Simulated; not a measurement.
# Gd2Zn6Ge3, PBE: a self-consistent calculation at fixed positions

Program: an electronic-structure code (development build), plane waves with its own PAW datasets. The cell is strained, with displaced atoms. It was generated, and needn't be a real material.

## Input

Lengths are in Å, energies in eV and positions fractional. Keys for the starting density, mixing and convergence are left out.

```yaml
crystal:
  lattice:
    - [3.534763, 6.948207, 0.01701]
    - [-3.529178, 6.944983, -0.029516]
    - [0.024688, -0.003831, 4.1579]
  atoms:
    - { symbol: Gd, position: [0.315684, 0.345418, 0.942065] }
    - { symbol: Gd, position: [0.661765, 0.705534, 0.020306] }
    - { symbol: Zn, position: [0.707779, 0.272136, 0.509084] }
    - { symbol: Zn, position: [0.283872, 0.988488, 0.540738] }
    - { symbol: Zn, position: [0.011836, 0.73007, 0.485209] }
    - { symbol: Ge, position: [0.367279, 0.66495, 0.503477] }
    - { symbol: Ge, position: [0.648593, 0.96692, 0.569217] }
    - { symbol: Ge, position: [0.982545, 0.401146, 0.50177] }
    - { symbol: Zn, position: [0.207573, 0.802414, 0.015187] }
    - { symbol: Zn, position: [0.773591, 0.031005, 0.979136] }
    - { symbol: Zn, position: [0.983952, 0.190536, 0.017481] }
kpoints:
  mp_grid: { grid: [3, 3, 4], shift: [0.5, 0.5, 0.0] }
magnetization:
  spin_polarized: false
scf:
  occupations: { method: fermi_dirac }
  lower_state_search: "off"
hamiltonian:
  pseudopotentials: { kind: paw }
  xc: pbe
basis:
  ecutwfc: 420
```

## Result

- Free energy: -51451.5320 eV per cell, -4677.4120 eV per atom (its zero depends on the PAW datasets)
- Energy extrapolated to zero smearing: -51450.6631 eV per cell
- Valence electrons: 150
- k-points at the start of the run: 19
- Spin: not polarised

Electrons near each atom are the smooth valence density's integral over a sphere (radii in Å: Gd 1.40, Zn 1.40, Ge 1.40). The spheres may overlap, only waves up to 11 Å⁻¹ are summed, and the values aren't ionic charges.

| Atom | Electrons |
|---|---|
| Gd 1 | 15.85 |
| Gd 2 | 15.94 |
| Zn 3 | 11.24 |
| Zn 4 | 11.47 |
| Zn 5 | 11.42 |
| Ge 6 | 13.35 |
| Ge 7 | 13.37 |
| Ge 8 | 13.01 |
| Zn 9 | 11.59 |
| Zn 10 | 11.64 |
| Zn 11 | 11.36 |

Long-wave Fourier components of the smooth valence density, as its integral over the cell times exp(-iG·r), in electrons:

| h k l | d, Å | Re | Im |
|---|---|---|---|
| 1 1 0 | 6.947 | 2.95 | 0.42 |
| 1 0 0 | 6.299 | 3.18 | 1.63 |
| 0 1 0 | 6.294 | 8.79 | 7.13 |
| 0 0 1 | 4.158 | -7.34 | 9.61 |
| 2 1 0 | 3.874 | -5.91 | -17.4 |
| 1 2 0 | 3.871 | 5.30 | 9.67 |
| 1 1 -1 | 3.570 | 6.44 | 7.12 |
| 1 1 1 | 3.565 | -6.81 | -3.25 |
| 1 -1 0 | 3.532 | -11.9 | 21.8 |
| 0 1 -1 | 3.488 | -1.32 | -10.0 |
| 1 0 1 | 3.486 | 1.19 | -5.69 |
| 2 2 0 | 3.473 | -6.47 | -1.86 |
| 1 0 -1 | 3.454 | -1.80 | 6.53 |
| 0 1 1 | 3.450 | 9.05 | 0.03 |

This state isn't known to be the ground state.
